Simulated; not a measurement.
# MnBr2, PBE0: a self-consistent calculation at fixed positions

Program: an electronic-structure code (development build), plane waves with its own PAW datasets. The cell is a known structure type with other elements put in, at an estimated volume. It was generated, and needn't be a real material.

## Input

Lengths are in Å, energies in eV and positions fractional. Keys for the starting density, mixing and convergence are left out.

```yaml
crystal:
  lattice:
    - [3.79106, 0.0, 0.0]
    - [-1.89553, 3.28316, 0.0]
    - [-1.89553, 1.094387, 6.224889]
  atoms:
    - { symbol: Mn, position: [0.0, 0.0, 0.0], spin: 4.5 }
    - { symbol: Br, position: [0.255, 0.745, 0.765] }
    - { symbol: Br, position: [0.745, 0.255, 0.235] }
kpoints:
  mp_grid: { grid: [3, 3, 2], shift: [0, 0, 0] }
magnetization:
  spin_polarized: true
scf:
  occupations: { method: cold, width: 0.1268 }
hamiltonian:
  pseudopotentials: { kind: paw }
  xc: pbe0
basis:
  ecutwfc: 420
```

## Result

The hybrid ran on the mesh above. Its free energy and density were then corrected to a 6×6×3 mesh, by adding the change that a PBE run showed between the two meshes.

- Free energy: -9471.8843 eV per cell, -3157.2948 eV per atom (its zero depends on the PAW datasets)
- Valence electrons: 29
- k-points at the start of the run: 8
- Spin: collinear
- Total spin moment of the cell: about 5.0 μB

Electrons near each atom are the smooth valence density's integral over a sphere (radii in Å: Mn 1.40, Br 1.40). The spheres may overlap, only waves up to 11 Å⁻¹ are summed, and the values aren't ionic charges. The spin moments are the program's own, from other spheres that don't overlap.

| Atom | Electrons | Spin moment, μB |
|---|---|---|
| Mn 1 | 13.91 | 4.51 |
| Br 2 | 6.19 | 0.09 |
| Br 3 | 6.19 | 0.09 |

Long-wave Fourier components of the smooth valence density, as its integral over the cell times exp(-iG·r), in electrons:

| h k l | d, Å | Re | Im |
|---|---|---|---|
| 0 0 1 | 6.225 | 14.5 | 0.00 |
| 0 1 0 | 3.234 | 10.5 | 0.00 |
| 1 0 0 | 3.234 | 10.5 | 0.00 |
| 1 -1 -1 | 3.234 | 10.5 | 0.00 |
| 0 0 2 | 3.112 | 4.56 | 0.00 |
| 0 1 1 | 3.097 | 4.40 | 0.00 |
| 1 0 -1 | 3.097 | 4.40 | 0.00 |
| 1 -1 0 | 3.097 | 4.40 | 0.00 |
| 0 1 -1 | 2.686 | 14.1 | 0.00 |
| 1 0 1 | 2.686 | 14.1 | 0.00 |
| 1 -1 -2 | 2.686 | 14.1 | 0.00 |
| 0 1 2 | 2.466 | 8.42 | 0.00 |
| 1 0 -2 | 2.466 | 8.42 | 0.00 |
| 1 -1 1 | 2.466 | 8.43 | 0.00 |

This state isn't known to be the ground state.
